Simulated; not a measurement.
# PbPt3, a composed functional: a self-consistent calculation at fixed positions

Program: an electronic-structure code (development build), plane waves with its own PAW datasets. The cell matches entry 1523554 of the Crystallography Open Database, at 1.029 times its volume per atom.

## Input

Lengths are in Å, energies in eV and positions fractional. Keys for the starting density, mixing and convergence are left out.

```yaml
crystal:
  lattice:
    - [4.097042, 0.0, 0.0]
    - [0.0, 4.097042, 0.0]
    - [0.0, 0.0, 4.097042]
  atoms:
    - { symbol: Pb, position: [0.0, 0.0, 0.0] }
    - { symbol: Pt, position: [0.0, 0.5, 0.5] }
    - { symbol: Pt, position: [0.5, 0.0, 0.5] }
    - { symbol: Pt, position: [0.5, 0.5, 0.0] }
kpoints:
  mp_grid: { grid: [3, 3, 3], shift: [0, 0, 0] }
magnetization:
  spin_polarized: false
scf:
  occupations: { method: fermi_dirac }
hamiltonian:
  pseudopotentials: { kind: paw }
  xc:
    exchange: pbe
    correlation: pbe
    exx: { coeff: 0.41, omega: 0.316 }
basis:
  ecutwfc: 420
```

## Result

The hybrid ran on the mesh above. Its free energy and density were then corrected to a 5×5×5 mesh, by adding the change that a PBE run showed between the two meshes.

- Free energy: -49493.3474 eV per cell, -12373.3369 eV per atom (its zero depends on the PAW datasets)
- Valence electrons: 68
- k-points at the start of the run: 4
- Spin: not polarised

Electrons near each atom are the smooth valence density's integral over a sphere (radii in Å: Pb 1.40, Pt 1.40). The spheres may overlap, only waves up to 11 Å⁻¹ are summed, and the values aren't ionic charges.

| Atom | Electrons |
|---|---|
| Pb 1 | 12.09 |
| Pt 2 | 17.02 |
| Pt 3 | 17.02 |
| Pt 4 | 17.02 |

Long-wave Fourier components of the smooth valence density, as its integral over the cell times exp(-iG·r), in electrons:

| h k l | d, Å | Re | Im |
|---|---|---|---|
| 0 0 1 | 4.097 | -4.00 | 0.00 |
| 0 1 0 | 4.097 | -4.00 | 0.00 |
| 1 0 0 | 4.097 | -4.00 | 0.00 |
| 0 1 1 | 2.897 | -3.35 | 0.00 |
| 0 1 -1 | 2.897 | -3.35 | 0.00 |
| 1 0 1 | 2.897 | -3.35 | 0.00 |
| 1 0 -1 | 2.897 | -3.35 | 0.00 |
| 1 1 0 | 2.897 | -3.35 | 0.00 |
| 1 -1 0 | 2.897 | -3.35 | 0.00 |
| 1 1 1 | 2.365 | 30.5 | 0.00 |
| 1 1 -1 | 2.365 | 30.5 | 0.00 |
| 1 -1 1 | 2.365 | 30.5 | 0.00 |
| 1 -1 -1 | 2.365 | 30.5 | 0.00 |
| 0 0 2 | 2.049 | 24.5 | 0.00 |

This state isn't known to be the ground state.
